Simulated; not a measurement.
# Hf4O8, r2SCAN: a self-consistent calculation at fixed positions

Program: an electronic-structure code (development build), plane waves with its own PAW datasets. The cell is disordered. It was generated, and needn't be a real material.

## Input

Lengths are in Å, energies in eV and positions fractional. Keys for the starting density, mixing and convergence are left out.

```yaml
crystal:
  lattice:
    - [4.913477, 0.146905, 0.44561]
    - [0.058692, 5.536857, 0.174614]
    - [-0.41672, 0.897838, 5.507343]
  atoms:
    - { symbol: Hf, position: [0.049322, 0.724859, 0.359976] }
    - { symbol: Hf, position: [0.626229, 0.759497, 0.739134] }
    - { symbol: Hf, position: [0.2718, 0.227106, 0.626566] }
    - { symbol: Hf, position: [0.375534, 0.361304, 0.104706] }
    - { symbol: O, position: [0.058667, 0.546046, 0.798387] }
    - { symbol: O, position: [0.617143, 0.539702, 0.410169] }
    - { symbol: O, position: [0.839417, 0.374031, 0.984736] }
    - { symbol: O, position: [0.726287, 0.973475, 0.083071] }
    - { symbol: O, position: [0.127019, 0.021793, 0.010002] }
    - { symbol: O, position: [0.087782, 0.846818, 0.783078] }
    - { symbol: O, position: [0.518664, 0.946851, 0.332761] }
    - { symbol: O, position: [0.412943, 0.835649, 0.093611] }
kpoints:
  mp_grid: { grid: [4, 4, 4], shift: [0.0, 0.0, 0.5] }
magnetization:
  spin_polarized: false
scf:
  occupations: { method: fermi_dirac, width: 0.0604 }
  lower_state_search: "off"
hamiltonian:
  pseudopotentials: { kind: paw }
  xc: r2scan
basis:
  ecutwfc: 500
```

## Result

- Free energy: -67462.7794 eV per cell, -5621.8983 eV per atom (its zero depends on the PAW datasets)
- Energy extrapolated to zero smearing: -67462.7490 eV per cell
- Valence electrons: 152
- k-points at the start of the run: 32
- Spin: not polarised

Electrons near each atom are the smooth valence density's integral over a sphere (radii in Å: Hf 1.40, O 0.95). The spheres may overlap, only waves up to 11 Å⁻¹ are summed, and the values aren't ionic charges.

| Atom | Electrons |
|---|---|
| Hf 1 | 23.77 |
| Hf 2 | 23.84 |
| Hf 3 | 23.92 |
| Hf 4 | 23.83 |
| O 5 | 5.65 |
| O 6 | 5.59 |
| O 7 | 5.54 |
| O 8 | 5.53 |
| O 9 | 5.60 |
| O 10 | 5.63 |
| O 11 | 5.60 |
| O 12 | 5.63 |

Long-wave Fourier components of the smooth valence density, as its integral over the cell times exp(-iG·r), in electrons:

| h k l | d, Å | Re | Im |
|---|---|---|---|
| 0 0 1 | 5.493 | 1.71 | 4.62 |
| 0 1 0 | 5.434 | -6.07 | 15.0 |
| 1 0 0 | 4.931 | -11.6 | -25.3 |
| 0 1 1 | 4.292 | -1.82 | -7.05 |
| 1 1 0 | 3.727 | -31.8 | 16.6 |
| 1 0 1 | 3.690 | -16.5 | -0.17 |
| 1 0 -1 | 3.648 | -3.99 | 8.48 |
| 1 -1 0 | 3.581 | 32.2 | -11.3 |
| 0 1 -1 | 3.541 | -1.19 | -17.8 |
| 1 1 1 | 3.305 | 43.2 | -23.7 |
| 1 -1 -1 | 3.174 | 14.6 | -5.04 |
| 1 1 -1 | 2.902 | -14.7 | 22.9 |
| 1 -1 1 | 2.851 | -14.1 | 29.7 |
| 0 0 2 | 2.746 | -11.0 | -13.6 |

This state isn't known to be the ground state.
